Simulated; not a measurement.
# O2Pt, Hartree-Fock: a self-consistent calculation at fixed positions

Program: an electronic-structure code (development build), plane waves with its own PAW datasets. The cell is a known structure type with other elements put in, at an estimated volume. It was generated, and needn't be a real material.

## Input

Lengths are in Å, energies in eV and positions fractional. Keys for the starting density, mixing and convergence are left out.

```yaml
crystal:
  lattice:
    - [0.0, 2.24809, 2.24809]
    - [2.24809, 0.0, 2.24809]
    - [2.24809, 2.24809, 0.0]
  atoms:
    - { symbol: O, position: [0.25, 0.25, 0.25] }
    - { symbol: O, position: [0.75, 0.75, 0.75] }
    - { symbol: Pt, position: [0.0, 0.0, 0.0] }
kpoints:
  mp_grid: { grid: [4, 4, 4], shift: [0, 0, 0] }
magnetization:
  spin_polarized: false
scf:
  occupations: { method: cold, width: 0.1069 }
hamiltonian:
  pseudopotentials: { kind: paw }
  xc: hf
basis:
  ecutwfc: 420
```

## Result

The hybrid ran on the mesh above. Its free energy and density were then corrected to a 7×7×7 mesh, by adding the change that a PBE run showed between the two meshes.

- Free energy: -13496.0110 eV per cell, -4498.6703 eV per atom (its zero depends on the PAW datasets)
- Valence electrons: 30
- k-points at the start of the run: 8
- Spin: not polarised

Electrons near each atom are the smooth valence density's integral over a sphere (radii in Å: O 0.95, Pt 1.40). The spheres may overlap, only waves up to 11 Å⁻¹ are summed, and the values aren't ionic charges.

| Atom | Electrons |
|---|---|
| O 1 | 6.14 |
| O 2 | 6.14 |
| Pt 3 | 18.61 |

Long-wave Fourier components of the smooth valence density, as the integral over the cell of the density times exp(-iG·r), in electrons:

| h k l | d, Å | Re | Im |
|---|---|---|---|
| 0 1 0 | 2.596 | 9.30 | 0.00 |
| 1 0 0 | 2.596 | 9.30 | 0.00 |
| 1 1 1 | 2.596 | 9.30 | 0.00 |
| 0 0 1 | 2.596 | 9.30 | 0.00 |
| 0 1 1 | 2.248 | 0.59 | 0.00 |
| 1 0 1 | 2.248 | 0.59 | 0.00 |
| 1 1 0 | 2.248 | 0.59 | 0.00 |
| 1 -1 0 | 1.590 | 8.14 | 0.00 |
| 0 1 -1 | 1.590 | 8.14 | 0.00 |
| 1 0 -1 | 1.590 | 8.14 | 0.00 |
| 1 2 1 | 1.590 | 8.14 | 0.00 |
| 2 1 1 | 1.590 | 8.14 | 0.00 |
| 1 1 2 | 1.590 | 8.14 | 0.00 |
| 0 2 1 | 1.356 | 2.41 | 0.00 |

This state isn't known to be the ground state.
